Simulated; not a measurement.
# PdZn2, PBE with spin-orbit coupling: a self-consistent calculation at fixed positions

Program: an electronic-structure code (development build), plane waves with its own PAW datasets. The cell is a known structure type with other elements put in, at an estimated volume. It was generated, and needn't be a real material.

## Input

Lengths are in Å, energies in eV and positions fractional. Keys for the starting density, mixing and convergence are left out.

```yaml
crystal:
  lattice:
    - [3.966204, 0.0, 0.0]
    - [0.0, 3.966204, 0.0]
    - [0.0, 0.0, 2.612762]
  atoms:
    - { symbol: Pd, position: [0.0, 0.0, 0.0] }
    - { symbol: Zn, position: [0.0, 0.5, 0.5] }
    - { symbol: Zn, position: [0.5, 0.0, 0.5] }
kpoints:
  mp_grid: { grid: [5, 5, 7], shift: [0.0, 0.0, 0.0] }
magnetization:
  noncollinear: true
  spin_orbit: true
scf:
  occupations: { method: fermi_dirac, width: 0.0178 }
hamiltonian:
  pseudopotentials: { kind: paw_fr }
  xc: pbe
basis:
  ecutwfc: 420
```

## Result

- Free energy: -13612.8140 eV per cell, -4537.6047 eV per atom (its zero depends on the PAW datasets)
- Energy extrapolated to zero smearing: -13612.8132 eV per cell
- Valence electrons: 42
- k-points at the start of the run: 24
- Spin: spinor wavefunctions, with every site's spin moment under 0.01 μB

Electrons near each atom are the smooth valence density's integral over a sphere (radii in Å: Pd 1.40, Zn 1.40). The spheres may overlap, only waves up to 11 Å⁻¹ are summed, and the values aren't ionic charges.

| Atom | Electrons |
|---|---|
| Pd 1 | 18.05 |
| Zn 2 | 11.91 |
| Zn 3 | 11.91 |

Long-wave Fourier components of the smooth valence density, as the integral over the cell of the density times exp(-iG·r), in electrons:

| h k l | d, Å | Re | Im |
|---|---|---|---|
| 0 1 0 | 3.966 | 13.9 | 0.00 |
| 1 0 0 | 3.966 | 13.9 | 0.00 |
| 1 1 0 | 2.804 | -5.26 | 0.00 |
| 1 -1 0 | 2.804 | -5.26 | 0.00 |
| 0 0 1 | 2.613 | -5.13 | 0.00 |
| 0 1 1 | 2.182 | 8.27 | 0.00 |
| 0 1 -1 | 2.182 | 8.27 | 0.00 |
| 1 0 1 | 2.182 | 8.27 | 0.00 |
| 1 0 -1 | 2.182 | 8.27 | 0.00 |
| 0 2 0 | 1.983 | 19.9 | 0.00 |
| 2 0 0 | 1.983 | 19.9 | 0.00 |
| 1 1 1 | 1.912 | 19.1 | 0.00 |
| 1 1 -1 | 1.912 | 19.1 | 0.00 |
| 1 -1 1 | 1.912 | 19.1 | 0.00 |

This state isn't known to be the ground state.
